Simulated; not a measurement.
# Al2S8P2, a composed functional: a self-consistent calculation at fixed positions

Program: an electronic-structure code (development build), plane waves with its own PAW datasets. The cell is a known structure type with other elements put in, at an estimated volume, with no exact symmetry. It was generated, and needn't be a real material.

## Input

Lengths are in Å, energies in eV and positions fractional. Keys for the starting density, mixing and convergence are left out.

```yaml
crystal:
  lattice:
    - [5.46519548, 0.01700408, 0.00973966]
    - [0.01718539, 5.54810527, -0.0047962]
    - [0.01571187, -0.00765509, 8.79185667]
  atoms:
    - { symbol: Al, position: [0.457645, 0.978165, 0.509307] }
    - { symbol: S, position: [0.19158, 0.266619, 0.12805] }
    - { symbol: S, position: [0.840688, 0.744143, 0.120867] }
    - { symbol: S, position: [0.197457, 0.724438, 0.847074] }
    - { symbol: S, position: [0.8229, 0.223795, 0.892079] }
    - { symbol: Al, position: [0.026105, 0.013345, 0.9773] }
    - { symbol: S, position: [0.737118, 0.760979, 0.609218] }
    - { symbol: S, position: [0.249372, 0.212607, 0.633331] }
    - { symbol: S, position: [0.792685, 0.225932, 0.373292] }
    - { symbol: S, position: [0.220376, 0.803825, 0.372244] }
    - { symbol: P, position: [0.029291, 0.53001, 0.019792] }
    - { symbol: P, position: [0.967515, 0.014688, 0.514686] }
kpoints:
  mp_grid: { grid: [4, 3, 2], shift: [0.0, 0.0, 0.0] }
magnetization:
  spin_polarized: false
scf:
  occupations: { method: fermi_dirac }
  lower_state_search: "off"
hamiltonian:
  pseudopotentials: { kind: paw }
  xc: { exchange: slater, correlation: pbe }
basis:
  ecutwfc: 420
```

## Result

- Free energy: -9244.1137 eV per cell, -770.3428 eV per atom (its zero depends on the PAW datasets)
- Energy extrapolated to zero smearing: -9244.1136 eV per cell
- Valence electrons: 64
- k-points at the start of the run: 14
- Spin: not polarised

Electrons near each atom are the smooth valence density's integral over a sphere (radii in Å: Al 1.40, S 1.32, P 1.39). The spheres may overlap, only waves up to 11 Å⁻¹ are summed, and the values aren't ionic charges.

| Atom | Electrons |
|---|---|
| Al 1 | 3.20 |
| S 2 | 5.61 |
| S 3 | 5.77 |
| S 4 | 5.44 |
| S 5 | 5.60 |
| Al 6 | 3.74 |
| S 7 | 5.44 |
| S 8 | 5.43 |
| S 9 | 5.42 |
| S 10 | 5.46 |
| P 11 | 5.93 |
| P 12 | 5.44 |

Long-wave Fourier components of the smooth valence density, as the integral over the cell of the density times exp(-iG·r), in electrons:

| h k l | d, Å | Re | Im |
|---|---|---|---|
| 0 0 1 | 8.792 | -0.37 | 0.28 |
| 0 1 0 | 5.548 | 6.67 | 0.21 |
| 1 0 0 | 5.465 | 16.5 | -1.42 |
| 0 1 -1 | 4.696 | -8.13 | -1.38 |
| 0 1 1 | 4.688 | -9.23 | 0.11 |
| 1 0 1 | 4.649 | 7.45 | -2.71 |
| 1 0 -1 | 4.634 | 5.98 | 1.09 |
| 0 0 2 | 4.396 | 8.28 | -0.98 |
| 1 1 0 | 3.905 | 0.31 | 0.22 |
| 1 -1 0 | 3.881 | 0.17 | 1.03 |
| 1 1 1 | 3.571 | -2.50 | 2.70 |
| 1 1 -1 | 3.567 | -2.49 | 2.67 |
| 1 -1 1 | 3.556 | -4.08 | 1.43 |
| 1 -1 -1 | 3.546 | -2.05 | -0.17 |

This state isn't known to be the ground state.
